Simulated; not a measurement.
# K4As4F24, r2SCAN: a self-consistent calculation at fixed positions

Program: an electronic-structure code (development build), plane waves with its own PAW datasets. The cell is strained, with displaced atoms. It was generated, and needn't be a real material.

## Input

Lengths are in Å, energies in eV and positions fractional. Keys for the starting density, mixing and convergence are left out.

```yaml
crystal:
  lattice:
    - [-0.049116, 8.405442, 2.564907]
    - [-7.594552, -4.123046, 2.434927]
    - [3.726913, -2.012117, 4.74307]
  atoms:
    - { symbol: K, position: [0.245538, 0.250447, 0.505869] }
    - { symbol: K, position: [0.746487, 0.74441, 0.502181] }
    - { symbol: K, position: [0.503417, 0.993631, 0.992818] }
    - { symbol: K, position: [0.003563, 0.502724, 0.997459] }
    - { symbol: As, position: [0.00284, 0.00185, 0.002035] }
    - { symbol: As, position: [0.498424, 0.497554, 0.000748] }
    - { symbol: As, position: [0.745247, 0.246178, 0.491452] }
    - { symbol: As, position: [0.252062, 0.753095, 0.502421] }
    - { symbol: F, position: [0.193952, 0.023846, 0.092688] }
    - { symbol: F, position: [0.703702, 0.528321, 0.086777] }
    - { symbol: F, position: [0.947421, 0.268612, 0.588261] }
    - { symbol: F, position: [0.451458, 0.776759, 0.59791] }
    - { symbol: F, position: [0.815361, 0.462611, 0.567278] }
    - { symbol: F, position: [0.311409, 0.967278, 0.569661] }
    - { symbol: F, position: [0.055123, 0.208855, 0.074127] }
    - { symbol: F, position: [0.561588, 0.71354, 0.072413] }
    - { symbol: F, position: [0.694746, 0.217927, 0.740554] }
    - { symbol: F, position: [0.200453, 0.718876, 0.755376] }
    - { symbol: F, position: [0.451789, 0.473464, 0.246214] }
    - { symbol: F, position: [0.947139, 0.964086, 0.242544] }
    - { symbol: F, position: [0.540513, 0.223823, 0.399949] }
    - { symbol: F, position: [0.042946, 0.723582, 0.40785] }
    - { symbol: F, position: [0.290091, 0.463552, 0.909631] }
    - { symbol: F, position: [0.812605, 0.977251, 0.903586] }
    - { symbol: F, position: [0.442528, 0.289195, 0.921154] }
    - { symbol: F, position: [0.942479, 0.789866, 0.935201] }
    - { symbol: F, position: [0.687415, 0.03971, 0.425954] }
    - { symbol: F, position: [0.188161, 0.542689, 0.431116] }
    - { symbol: F, position: [0.054095, 0.031645, 0.751333] }
    - { symbol: F, position: [0.551213, 0.529785, 0.74178] }
    - { symbol: F, position: [0.803445, 0.284494, 0.258818] }
    - { symbol: F, position: [0.299516, 0.778034, 0.263786] }
kpoints:
  mp_grid: { grid: [3, 3, 3], shift: [0.5, 0.0, 0.5] }
magnetization:
  spin_polarized: false
scf:
  occupations: { method: fermi_dirac, width: 0.0392 }
  lower_state_search: "off"
hamiltonian:
  pseudopotentials: { kind: paw }
  xc: r2scan
basis:
  ecutwfc: 500
```

## Result

- Free energy: -45076.1273 eV per cell, -1408.6290 eV per atom (its zero depends on the PAW datasets)
- Energy extrapolated to zero smearing: -45076.1273 eV per cell
- Valence electrons: 264
- k-points at the start of the run: 14
- Spin: not polarised

Electrons near each atom are the smooth valence density's integral over a sphere (radii in Å: K 1.40, As 1.40, F 0.96). The spheres may overlap, only waves up to 11 Å⁻¹ are summed, and the values aren't ionic charges.

| Atom | Electrons |
|---|---|
| K 1 | 7.79 |
| K 2 | 7.79 |
| K 3 | 7.79 |
| K 4 | 7.79 |
| As 5 | 18.28 |
| As 6 | 17.19 |
| As 7 | 17.61 |
| As 8 | 17.51 |
| F 9 | 6.86 |
| F 10 | 6.79 |
| F 11 | 6.79 |
| F 12 | 6.81 |
| F 13 | 6.77 |
| F 14 | 6.77 |
| F 15 | 6.81 |
| F 16 | 6.76 |
| F 17 | 6.81 |
| F 18 | 6.78 |
| F 19 | 6.84 |
| F 20 | 6.84 |
| F 21 | 6.78 |
| F 22 | 6.76 |
| F 23 | 6.77 |
| F 24 | 6.87 |
| F 25 | 6.79 |
| F 26 | 6.80 |
| F 27 | 6.81 |
| F 28 | 6.80 |
| F 29 | 6.81 |
| F 30 | 6.76 |
| F 31 | 6.86 |
| F 32 | 6.88 |

Long-wave Fourier components of the smooth valence density, as the integral over the cell of the density times exp(-iG·r), in electrons:

| h k l | d, Å | Re | Im |
|---|---|---|---|
| 0 1 0 | 8.235 | 0.71 | 0.02 |
| 1 0 0 | 8.119 | 0.85 | -0.35 |
| 1 -1 0 | 7.307 | 0.82 | -0.58 |
| 0 0 1 | 6.215 | -0.88 | -0.07 |
| 0 1 -1 | 5.497 | 0.00 | 0.21 |
| 1 0 -1 | 5.344 | 0.25 | 0.35 |
| 1 1 0 | 4.932 | 65.9 | -0.02 |
| 1 -1 1 | 4.816 | 68.0 | 0.85 |
| 1 -1 -1 | 4.657 | 68.7 | -0.08 |
| 1 0 1 | 4.608 | 3.68 | -1.39 |
| 0 1 1 | 4.556 | 0.16 | 0.91 |
| 1 -2 0 | 4.394 | -0.26 | 0.97 |
| 2 -1 0 | 4.341 | 1.66 | 0.02 |
| 1 1 -1 | 4.327 | 0.31 | 2.14 |

This state isn't known to be the ground state.
